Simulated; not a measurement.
# F4V2, PBE +U: a self-consistent calculation at fixed positions

Program: an electronic-structure code (development build), plane waves with its own PAW datasets. The cell matches entry 1536149 of the Crystallography Open Database, at 0.992 times its volume per atom.

## Input

Lengths are in Å, energies in eV and positions fractional. Keys for the starting density, mixing and convergence are left out.

```yaml
crystal:
  lattice:
    - [4.79079681, 0.0, 0.0]
    - [0.0, 4.79079681, 0.0]
    - [0.0, 0.0, 3.22678069]
  atoms:
    - { symbol: F, position: [0.305, 0.305, 0.0] }
    - { symbol: F, position: [0.195, 0.805, 0.5] }
    - { symbol: F, position: [0.695, 0.695, 0.0] }
    - { symbol: F, position: [0.805, 0.195, 0.5] }
    - { symbol: V, position: [0.0, 0.0, 0.0], spin: 2.0 }
    - { symbol: V, position: [0.5, 0.5, 0.5], spin: -2.0 }
kpoints:
  mp_grid: { grid: [4, 4, 6], shift: [0.0, 0.0, 0.5] }
magnetization:
  spin_polarized: true
scf:
  occupations: { method: fermi_dirac }
hamiltonian:
  pseudopotentials: { kind: paw }
  xc: pbe
  hubbard:
    projectors: all-electron-ortho-atomic
    sites: [{ species: V, l: d, u_eff: 1.47 }]
basis:
  ecutwfc: 420
```

## Result

- Free energy: -9061.0592 eV per cell, -1510.1765 eV per atom (its zero depends on the PAW datasets)
- Energy extrapolated to zero smearing: -9061.0592 eV per cell
- Valence electrons: 54
- k-points at the start of the run: 21
- Spin: collinear
- Total spin moment of the cell: about 0.0 μB

Electrons near each atom are the smooth valence density's integral over a sphere (radii in Å: F 0.96, V 1.40). The spheres may overlap, only waves up to 11 Å⁻¹ are summed, and the values aren't ionic charges. The spin moments are the program's own, from other spheres that don't overlap.

| Atom | Electrons | Spin moment, μB |
|---|---|---|
| F 1 | 6.76 | -0.01 |
| F 2 | 6.76 | 0.01 |
| F 3 | 6.76 | -0.01 |
| F 4 | 6.76 | 0.01 |
| V 5 | 12.28 | 2.23 |
| V 6 | 12.28 | -2.23 |

Long-wave Fourier components of the smooth valence density, as its integral over the cell times exp(-iG·r), in electrons:

| h k l | d, Å | Re | Im |
|---|---|---|---|
| 1 1 0 | 3.388 | 20.6 | 0.00 |
| 1 -1 0 | 3.388 | 20.6 | 0.00 |
| 0 1 1 | 2.676 | 8.53 | 0.00 |
| 0 1 -1 | 2.676 | 8.53 | 0.00 |
| 1 0 1 | 2.676 | 8.53 | 0.00 |
| 1 0 -1 | 2.676 | 8.53 | 0.00 |
| 0 2 0 | 2.395 | -0.43 | 0.00 |
| 2 0 0 | 2.395 | -0.43 | 0.00 |
| 1 1 1 | 2.337 | -16.4 | 0.00 |
| 1 1 -1 | 2.337 | -16.4 | 0.00 |
| 1 -1 1 | 2.337 | 16.4 | 0.00 |
| 1 -1 -1 | 2.337 | 16.4 | 0.00 |
| 1 2 0 | 2.143 | 10.3 | 0.00 |
| 1 -2 0 | 2.143 | -10.3 | 0.00 |

This state isn't known to be the ground state.
